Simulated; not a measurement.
# GdPbAu, a composed functional: a self-consistent calculation at fixed positions

Program: an electronic-structure code (development build), plane waves with its own PAW datasets. The cell matches entry 1510160 of the Crystallography Open Database, at 1.026 times its volume per atom.

## Input

Lengths are in Å, energies in eV and positions fractional. Keys for the starting density, mixing and convergence are left out.

```yaml
crystal:
  lattice:
    - [0.0, 3.416478, 3.416478]
    - [3.416478, 0.0, 3.416478]
    - [3.416478, 3.416478, 0.0]
  atoms:
    - { symbol: Gd, position: [0.5, 0.5, 0.5] }
    - { symbol: Pb, position: [0.0, 0.0, 0.0] }
    - { symbol: Au, position: [0.25, 0.25, 0.25] }
kpoints:
  mp_grid: { grid: [5, 5, 5], shift: [0.0, 0.0, 0.0] }
magnetization:
  spin_polarized: false
scf:
  occupations: { method: gaussian, width: 0.0104 }
  lower_state_search: "off"
hamiltonian:
  pseudopotentials: { kind: paw }
  xc: { exchange: { slater: 0.82, b88: 0.18 }, correlation: pbesol }
basis:
  ecutwfc: 420
```

## Result

- Free energy: -33580.7059 eV per cell, -11193.5686 eV per atom (its zero depends on the PAW datasets)
- Energy extrapolated to zero smearing: -33580.7030 eV per cell
- Valence electrons: 51
- k-points at the start of the run: 10
- Spin: not polarised

Electrons near each atom are the smooth valence density's integral over a sphere (radii in Å: Gd 1.40, Pb 1.40, Au 1.40). The spheres may overlap, only waves up to 11 Å⁻¹ are summed, and the values aren't ionic charges.

| Atom | Electrons |
|---|---|
| Gd 1 | 15.84 |
| Pb 2 | 12.11 |
| Au 3 | 17.94 |

Long-wave Fourier components of the smooth valence density, as the integral over the cell of the density times exp(-iG·r), in electrons:

| h k l | d, Å | Re | Im |
|---|---|---|---|
| 0 0 1 | 3.945 | -3.26 | -14.2 |
| 0 1 0 | 3.945 | -3.26 | -14.2 |
| 1 0 0 | 3.945 | -3.26 | -14.2 |
| 1 1 1 | 3.945 | -3.26 | 14.2 |
| 0 1 1 | 3.417 | 7.12 | 0.00 |
| 1 0 1 | 3.417 | 7.12 | 0.00 |
| 1 1 0 | 3.417 | 7.12 | 0.00 |
| 1 1 2 | 2.416 | 23.4 | 0.00 |
| 1 2 1 | 2.416 | 23.4 | 0.00 |
| 1 -1 0 | 2.416 | 23.4 | 0.00 |
| 2 1 1 | 2.416 | 23.4 | 0.00 |
| 0 1 -1 | 2.416 | 23.4 | 0.00 |
| 1 0 -1 | 2.416 | 23.4 | 0.00 |
| 0 1 2 | 2.060 | -2.48 | 7.27 |

This state isn't known to be the ground state. Spin polarisation was switched off, and a magnetic state may lie much lower.
